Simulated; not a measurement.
# Rh3O3As3, PBEsol: a self-consistent calculation at fixed positions

Program: an electronic-structure code (development build), plane waves with its own PAW datasets. The cell is a known structure type with other elements put in, then strained and with its atoms displaced. It was generated, and needn't be a real material.

## Input

Lengths are in Å, energies in eV and positions fractional. Keys for the starting density, mixing and convergence are left out.

```yaml
crystal:
  lattice:
    - [6.306269, -0.012985, -0.001365]
    - [-3.16438, 5.494835, -0.019025]
    - [-0.000795, -0.013253, 3.663075]
  atoms:
    - { symbol: Rh, position: [0.275907, 0.006636, 0.962413] }
    - { symbol: Rh, position: [0.727443, 0.750929, 0.973218] }
    - { symbol: Rh, position: [0.004117, 0.273355, 0.026897] }
    - { symbol: O, position: [0.615302, 0.006996, 0.523112] }
    - { symbol: O, position: [0.387708, 0.397912, 0.456208] }
    - { symbol: O, position: [0.999894, 0.577487, 0.512252] }
    - { symbol: As, position: [0.015462, 0.022847, 0.502409] }
    - { symbol: As, position: [0.327945, 0.630728, 0.985111] }
    - { symbol: As, position: [0.654091, 0.333149, 0.97888] }
kpoints:
  mp_grid: { grid: [4, 4, 5], shift: [0.0, 0.0, 0.0] }
magnetization:
  spin_polarized: false
scf:
  occupations: { method: fermi_dirac }
  lower_state_search: "off"
hamiltonian:
  pseudopotentials: { kind: paw }
  xc: pbesol
basis:
  ecutwfc: 420
```

## Result

- Free energy: -35128.2802 eV per cell, -3903.1422 eV per atom (its zero depends on the PAW datasets)
- Energy extrapolated to zero smearing: -35128.2154 eV per cell
- Valence electrons: 114
- k-points at the start of the run: 42
- Spin: not polarised

Electrons near each atom are the smooth valence density's integral over a sphere (radii in Å: Rh 1.40, O 0.95, As 1.40). The spheres may overlap, only waves up to 11 Å⁻¹ are summed, and the values aren't ionic charges.

| Atom | Electrons |
|---|---|
| Rh 1 | 16.36 |
| Rh 2 | 16.38 |
| Rh 3 | 16.55 |
| O 4 | 5.34 |
| O 5 | 5.38 |
| O 6 | 5.33 |
| As 7 | 14.35 |
| As 8 | 14.30 |
| As 9 | 14.04 |

Long-wave Fourier components of the smooth valence density, as its integral over the cell times exp(-iG·r), in electrons:

| h k l | d, Å | Re | Im |
|---|---|---|---|
| 0 1 0 | 5.488 | 6.30 | -4.98 |
| 1 -1 0 | 5.478 | 10.4 | 4.53 |
| 1 0 0 | 5.458 | 6.82 | -2.26 |
| 0 0 1 | 3.663 | 32.8 | 5.32 |
| 1 -2 0 | 3.170 | 14.9 | -17.6 |
| 1 1 0 | 3.159 | 8.50 | -12.7 |
| 2 -1 0 | 3.153 | 9.04 | 14.5 |
| 0 1 -1 | 3.057 | -5.94 | -2.52 |
| 1 -1 1 | 3.050 | -2.27 | -0.18 |
| 1 0 -1 | 3.047 | -10.0 | 2.84 |
| 1 -1 -1 | 3.040 | -10.6 | 1.77 |
| 0 1 1 | 3.037 | -13.6 | 3.41 |
| 1 0 1 | 3.036 | -11.6 | -2.66 |
| 0 2 0 | 2.744 | 1.74 | -1.64 |

This state isn't known to be the ground state.
